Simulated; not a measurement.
# CuF, LDA: a self-consistent calculation at fixed positions

Program: an electronic-structure code (development build), plane waves with its own PAW datasets. The cell matches entry 9008843 of the Crystallography Open Database, at 0.974 times its volume per atom.

## Input

Lengths are in Å, energies in eV and positions fractional. Keys for the starting density, mixing and convergence are left out.

```yaml
crystal:
  lattice:
    - [0.0, 2.1087334, 2.1087334]
    - [2.1087334, 0.0, 2.1087334]
    - [2.1087334, 2.1087334, 0.0]
  atoms:
    - { symbol: Cu, position: [0.0, 0.0, 0.0] }
    - { symbol: F, position: [0.25, 0.25, 0.25] }
kpoints:
  mp_grid: { grid: [7, 7, 7], shift: [0.0, 0.0, 0.0] }
magnetization:
  spin_polarized: false
scf:
  occupations: { method: fermi_dirac }
  lower_state_search: "off"
hamiltonian:
  pseudopotentials: { kind: paw }
  xc: lda
basis:
  ecutwfc: 420
```

## Result

- Free energy: -7347.1916 eV per cell, -3673.5958 eV per atom (its zero depends on the PAW datasets)
- Energy extrapolated to zero smearing: -7347.1787 eV per cell
- Valence electrons: 26
- k-points at the start of the run: 20
- Spin: not polarised

Electrons near each atom are the smooth valence density's integral over a sphere (radii in Å: Cu 1.40, F 0.96). The spheres may overlap, only waves up to 11 Å⁻¹ are summed, and the values aren't ionic charges.

| Atom | Electrons |
|---|---|
| Cu 1 | 19.97 |
| F 2 | 6.87 |

Long-wave Fourier components of the smooth valence density, as its integral over the cell times exp(-iG·r), in electrons:

| h k l | d, Å | Re | Im |
|---|---|---|---|
| 0 0 1 | 2.435 | 13.2 | -4.70 |
| 0 1 0 | 2.435 | 13.2 | -4.70 |
| 1 0 0 | 2.435 | 13.2 | -4.70 |
| 1 1 1 | 2.435 | 13.2 | 4.70 |
| 0 1 1 | 2.109 | 7.76 | 0.00 |
| 1 0 1 | 2.109 | 7.76 | 0.00 |
| 1 1 0 | 2.109 | 7.76 | 0.00 |
| 0 1 -1 | 1.491 | 11.3 | 0.00 |
| 1 0 -1 | 1.491 | 11.3 | 0.00 |
| 1 1 2 | 1.491 | 11.3 | 0.00 |
| 1 2 1 | 1.491 | 11.3 | 0.00 |
| 1 -1 0 | 1.491 | 11.3 | 0.00 |
| 2 1 1 | 1.491 | 11.3 | 0.00 |
| 0 1 2 | 1.272 | 6.92 | 1.93 |

This state isn't known to be the ground state.
